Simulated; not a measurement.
# Cs2Co2Pb6, PBE: a self-consistent calculation at fixed positions

Program: an electronic-structure code (development build), plane waves with its own PAW datasets. The cell is a known structure type with other elements put in, then strained and with its atoms displaced. It was generated, and needn't be a real material.

## Input

Lengths are in Å, energies in eV and positions fractional. Keys for the starting density, mixing and convergence are left out.

```yaml
crystal:
  lattice:
    - [7.454916, 0.004441, 0.021204]
    - [-3.723612, 6.457057, -0.017557]
    - [0.017763, -0.006728, 6.229753]
  atoms:
    - { symbol: Cs, position: [0.331944, 0.662327, 0.745237] }
    - { symbol: Cs, position: [0.66575, 0.337079, 0.251791] }
    - { symbol: Co, position: [0.007764, 0.007717, 0.998728] }
    - { symbol: Co, position: [0.996929, 0.997479, 0.499178] }
    - { symbol: Pb, position: [0.156846, 0.313852, 0.25368] }
    - { symbol: Pb, position: [0.844012, 0.160698, 0.749116] }
    - { symbol: Pb, position: [0.674312, 0.839347, 0.238427] }
    - { symbol: Pb, position: [0.839634, 0.687532, 0.743237] }
    - { symbol: Pb, position: [0.15958, 0.841334, 0.255674] }
    - { symbol: Pb, position: [0.321883, 0.159631, 0.748894] }
kpoints:
  mp_grid: { grid: [3, 3, 3], shift: [0.0, 0.0, 0.5] }
magnetization:
  spin_polarized: false
scf:
  occupations: { method: fermi_dirac, width: 0.0786 }
  lower_state_search: "off"
hamiltonian:
  pseudopotentials: { kind: paw }
  xc: pbe
basis:
  ecutwfc: 420
```

## Result

- Free energy: -93030.8016 eV per cell, -9303.0802 eV per atom (its zero depends on the PAW datasets)
- Energy extrapolated to zero smearing: -93030.7087 eV per cell
- Valence electrons: 136
- k-points at the start of the run: 14
- Spin: not polarised

Electrons near each atom are the smooth valence density's integral over a sphere (radii in Å: Cs 1.40, Co 1.39, Pb 1.40). The spheres may overlap, only waves up to 11 Å⁻¹ are summed, and the values aren't ionic charges.

| Atom | Electrons |
|---|---|
| Cs 1 | 6.71 |
| Cs 2 | 6.71 |
| Co 3 | 16.88 |
| Co 4 | 16.91 |
| Pb 5 | 12.11 |
| Pb 6 | 12.10 |
| Pb 7 | 12.07 |
| Pb 8 | 12.10 |
| Pb 9 | 12.09 |
| Pb 10 | 12.09 |

Long-wave Fourier components of the smooth valence density, as its integral over the cell times exp(-iG·r), in electrons:

| h k l | d, Å | Re | Im |
|---|---|---|---|
| 1 0 0 | 6.460 | 40.3 | -0.65 |
| 0 1 0 | 6.459 | 41.0 | -0.54 |
| 1 -1 0 | 6.454 | 41.2 | 0.38 |
| 0 0 1 | 6.230 | -0.76 | 0.07 |
| 1 -1 1 | 4.496 | 6.92 | 1.51 |
| 1 0 1 | 4.493 | -7.87 | 0.21 |
| 0 1 -1 | 4.489 | -6.37 | -0.86 |
| 0 1 1 | 4.479 | 7.35 | -0.71 |
| 1 0 -1 | 4.476 | 6.26 | -0.43 |
| 1 -1 -1 | 4.469 | -6.44 | 0.49 |
| 1 1 0 | 3.731 | 18.6 | -1.50 |
| 2 -1 0 | 3.727 | 18.5 | 0.14 |
| 1 -2 0 | 3.727 | 18.8 | 0.25 |
| 2 0 0 | 3.230 | -0.09 | -1.06 |

This state isn't known to be the ground state.
